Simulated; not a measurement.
# Sb2Be2Br2S4, a composed functional: a self-consistent calculation at fixed positions

Program: an electronic-structure code (development build), plane waves with its own PAW datasets. The cell is a known structure type with other elements put in, at an estimated volume. It was generated, and needn't be a real material.

## Input

Lengths are in Å, energies in eV and positions fractional. Keys for the starting density, mixing and convergence are left out.

```yaml
crystal:
  lattice:
    - [0.0, 3.722225, 0.0]
    - [6.125432, -1.861113, 0.0]
    - [0.17721, 0.0, -9.146192]
  atoms:
    - { symbol: Sb, position: [0.28673, 0.57346, 0.31185] }
    - { symbol: Sb, position: [0.71327, 0.42654, 0.68815] }
    - { symbol: Be, position: [0.0, 0.0, 0.0] }
    - { symbol: Be, position: [0.0, 0.0, 0.5] }
    - { symbol: Br, position: [0.36487, 0.72974, 0.92411] }
    - { symbol: Br, position: [0.63513, 0.27026, 0.07589] }
    - { symbol: S, position: [0.35424, 0.70848, 0.54971] }
    - { symbol: S, position: [0.64576, 0.29152, 0.45029] }
    - { symbol: S, position: [0.91539, 0.83078, 0.25877] }
    - { symbol: S, position: [0.08461, 0.16922, 0.74123] }
kpoints:
  mp_grid: { grid: [4, 2, 1], shift: [0, 0, 0] }
magnetization:
  spin_polarized: false
scf:
  occupations: { method: fermi_dirac }
hamiltonian:
  pseudopotentials: { kind: paw }
  xc: { preset: r2scan0, exx: 0.313 }
total_charge: 2
basis:
  ecutwfc: 500
```

## Result

The hybrid ran on the mesh above. Its free energy and density were then corrected to a 5×3×2 mesh, by adding the change that an r2SCAN run showed between the two meshes.

- Free energy: -22406.7726 eV per cell, -2240.6773 eV per atom (its zero depends on the PAW datasets)
- Valence electrons: 70
- k-points at the start of the run: 6
- Spin: not polarised

Electrons near each atom are the smooth valence density's integral over a sphere (radii in Å: Sb 1.40, Be 1.31, Br 1.40, S 1.32). The spheres may overlap, only waves up to 11 Å⁻¹ are summed, and the values aren't ionic charges.

| Atom | Electrons |
|---|---|
| Sb 1 | 12.92 |
| Sb 2 | 12.92 |
| Be 3 | 1.09 |
| Be 4 | 1.15 |
| Br 5 | 5.96 |
| Br 6 | 5.96 |
| S 7 | 5.32 |
| S 8 | 5.32 |
| S 9 | 5.24 |
| S 10 | 5.24 |

Long-wave Fourier components of the smooth valence density, as its integral over the cell times exp(-iG·r), in electrons:

| h k l | d, Å | Re | Im |
|---|---|---|---|
| 0 0 1 | 9.146 | -10.1 | 0.00 |
| 0 1 0 | 6.124 | -19.3 | 0.00 |
| 0 1 1 | 5.135 | 19.0 | 0.00 |
| 0 1 -1 | 5.044 | -1.30 | 0.00 |
| 0 0 2 | 4.573 | -10.1 | 0.00 |
| 0 1 2 | 3.699 | -0.72 | 0.00 |
| 0 1 -2 | 3.631 | 18.0 | 0.00 |
| 1 -1 0 | 3.561 | -6.69 | 0.00 |
| 1 0 0 | 3.561 | -6.69 | 0.00 |
| 1 0 1 | 3.325 | -9.31 | 0.00 |
| 1 -1 -1 | 3.325 | -9.30 | 0.00 |
| 1 0 -1 | 3.312 | 11.0 | 0.00 |
| 1 -1 1 | 3.312 | 11.0 | 0.00 |
| 0 2 0 | 3.062 | -1.83 | 0.00 |

This state isn't known to be the ground state.
